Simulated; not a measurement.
# K3CrF6, PBE: a self-consistent calculation at fixed positions

Program: an electronic-structure code (development build), plane waves with its own PAW datasets. The cell is a known structure type with other elements put in, then strained and with its atoms displaced. It was generated, and needn't be a real material.

## Input

Lengths are in Å, energies in eV and positions fractional. Keys for the starting density, mixing and convergence are left out.

```yaml
crystal:
  lattice:
    - [-0.075356, 4.465808, 4.289993]
    - [4.271518, -0.053744, 4.268382]
    - [4.17935, 4.352028, 0.038424]
  atoms:
    - { symbol: K, position: [0.479016, 0.501431, 0.51911] }
    - { symbol: Cr, position: [0.97169, 0.005547, 0.034786] }
    - { symbol: F, position: [0.783059, 0.200142, 0.248194] }
    - { symbol: F, position: [0.184382, 0.789112, 0.221525] }
    - { symbol: F, position: [0.236125, 0.795255, 0.76704] }
    - { symbol: F, position: [0.775976, 0.176286, 0.808317] }
    - { symbol: F, position: [0.188782, 0.210811, 0.815748] }
    - { symbol: F, position: [0.783906, 0.796997, 0.239802] }
    - { symbol: K, position: [0.20605, 0.31284, 0.205721] }
    - { symbol: K, position: [0.73174, 0.768041, 0.744251] }
kpoints:
  mp_grid: { grid: [4, 4, 4], shift: [0.0, 0.0, 0.0] }
magnetization:
  spin_polarized: false
scf:
  occupations: { method: fermi_dirac }
  lower_state_search: "off"
hamiltonian:
  pseudopotentials: { kind: paw }
  xc: pbe
basis:
  ecutwfc: 420
```

## Result

- Free energy: -12849.2202 eV per cell, -1284.9220 eV per atom (its zero depends on the PAW datasets)
- Energy extrapolated to zero smearing: -12849.0184 eV per cell
- Valence electrons: 83
- k-points at the start of the run: 36
- Spin: not polarised

Electrons near each atom are the smooth valence density's integral over a sphere (radii in Å: K 1.40, Cr 1.40, F 0.96). The spheres may overlap, only waves up to 11 Å⁻¹ are summed, and the values aren't ionic charges.

| Atom | Electrons |
|---|---|
| K 1 | 7.96 |
| Cr 2 | 15.95 |
| F 3 | 6.79 |
| F 4 | 6.77 |
| F 5 | 6.71 |
| F 6 | 6.73 |
| F 7 | 6.77 |
| F 8 | 6.82 |
| K 9 | 7.81 |
| K 10 | 7.80 |

Long-wave Fourier components of the smooth valence density, as its integral over the cell times exp(-iG·r), in electrons:

| h k l | d, Å | Re | Im |
|---|---|---|---|
| 1 0 0 | 5.064 | 15.1 | 1.95 |
| 0 1 0 | 5.032 | 14.6 | 0.63 |
| 1 1 1 | 4.950 | 13.3 | -1.28 |
| 0 0 1 | 4.892 | 13.3 | -2.19 |
| 1 0 1 | 4.433 | 20.3 | -7.67 |
| 0 1 1 | 4.261 | 17.4 | -4.26 |
| 1 1 0 | 4.260 | 18.7 | 4.80 |
| 1 -1 0 | 3.133 | 15.7 | 9.08 |
| 2 1 1 | 3.093 | 16.8 | 0.58 |
| 0 1 -1 | 3.050 | 15.7 | -4.31 |
| 1 2 1 | 3.019 | 16.3 | 2.12 |
| 1 1 2 | 3.014 | 13.8 | -2.84 |
| 1 0 -1 | 3.006 | 14.4 | 5.33 |
| 2 0 1 | 2.692 | 0.17 | -2.42 |

This state isn't known to be the ground state.
